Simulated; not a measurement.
# Be4Pd4, r2SCAN: a self-consistent calculation at fixed positions

Program: an electronic-structure code (development build), plane waves with its own PAW datasets. The cell is strained, with displaced atoms. It was generated, and needn't be a real material.

## Input

Lengths are in Å, energies in eV and positions fractional. Keys for the starting density, mixing and convergence are left out.

```yaml
crystal:
  lattice:
    - [5.745951, -0.03043, 0.014308]
    - [-0.03043, 5.743192, -0.079137]
    - [0.007154, -0.039568, 2.857592]
  atoms:
    - { symbol: Be, position: [0.004117, 0.001721, 0.985024] }
    - { symbol: Be, position: [0.003805, 0.493746, 0.967483] }
    - { symbol: Be, position: [0.503664, 0.003173, 0.004147] }
    - { symbol: Be, position: [0.495363, 0.494303, 0.979057] }
    - { symbol: Pd, position: [0.26236, 0.253122, 0.497858] }
    - { symbol: Pd, position: [0.254479, 0.75197, 0.515501] }
    - { symbol: Pd, position: [0.756305, 0.247267, 0.500075] }
    - { symbol: Pd, position: [0.752062, 0.749861, 0.504292] }
kpoints:
  mp_grid: { grid: [3, 3, 6], shift: [0.0, 0.0, 0.5] }
magnetization:
  spin_polarized: false
scf:
  occupations: { method: fermi_dirac, width: 0.0161 }
  lower_state_search: "off"
hamiltonian:
  pseudopotentials: { kind: paw }
  xc: r2scan
basis:
  ecutwfc: 500
```

## Result

- Free energy: -28320.6757 eV per cell, -3540.0845 eV per atom (its zero depends on the PAW datasets)
- Energy extrapolated to zero smearing: -28320.6732 eV per cell
- Valence electrons: 80
- k-points at the start of the run: 27
- Spin: not polarised

Electrons near each atom are the smooth valence density's integral over a sphere (radii in Å: Be 1.31, Pd 1.40). The spheres may overlap, only waves up to 11 Å⁻¹ are summed, and the values aren't ionic charges.

| Atom | Electrons |
|---|---|
| Be 1 | 1.98 |
| Be 2 | 1.99 |
| Be 3 | 2.02 |
| Be 4 | 2.03 |
| Pd 5 | 17.55 |
| Pd 6 | 17.51 |
| Pd 7 | 17.53 |
| Pd 8 | 17.49 |

Long-wave Fourier components of the smooth valence density, as its integral over the cell times exp(-iG·r), in electrons:

| h k l | d, Å | Re | Im |
|---|---|---|---|
| 1 0 0 | 5.746 | -0.85 | -0.04 |
| 0 1 0 | 5.741 | 0.14 | -0.14 |
| 1 -1 0 | 4.083 | 0.00 | 0.06 |
| 1 1 0 | 4.040 | 0.05 | 0.71 |
| 2 0 0 | 2.873 | -42.9 | 3.54 |
| 0 2 0 | 2.871 | -43.0 | 0.37 |
| 0 0 1 | 2.857 | -42.9 | 1.49 |
| 0 1 -1 | 2.586 | 1.32 | 0.09 |
| 2 -1 0 | 2.580 | -1.64 | 0.13 |
| 1 -2 0 | 2.579 | -0.49 | -0.01 |
| 1 0 1 | 2.563 | 1.10 | -0.04 |
| 2 1 0 | 2.558 | 1.45 | -0.23 |
| 1 2 0 | 2.557 | 1.54 | -0.10 |
| 1 0 -1 | 2.553 | -0.06 | -0.14 |

This state isn't known to be the ground state.
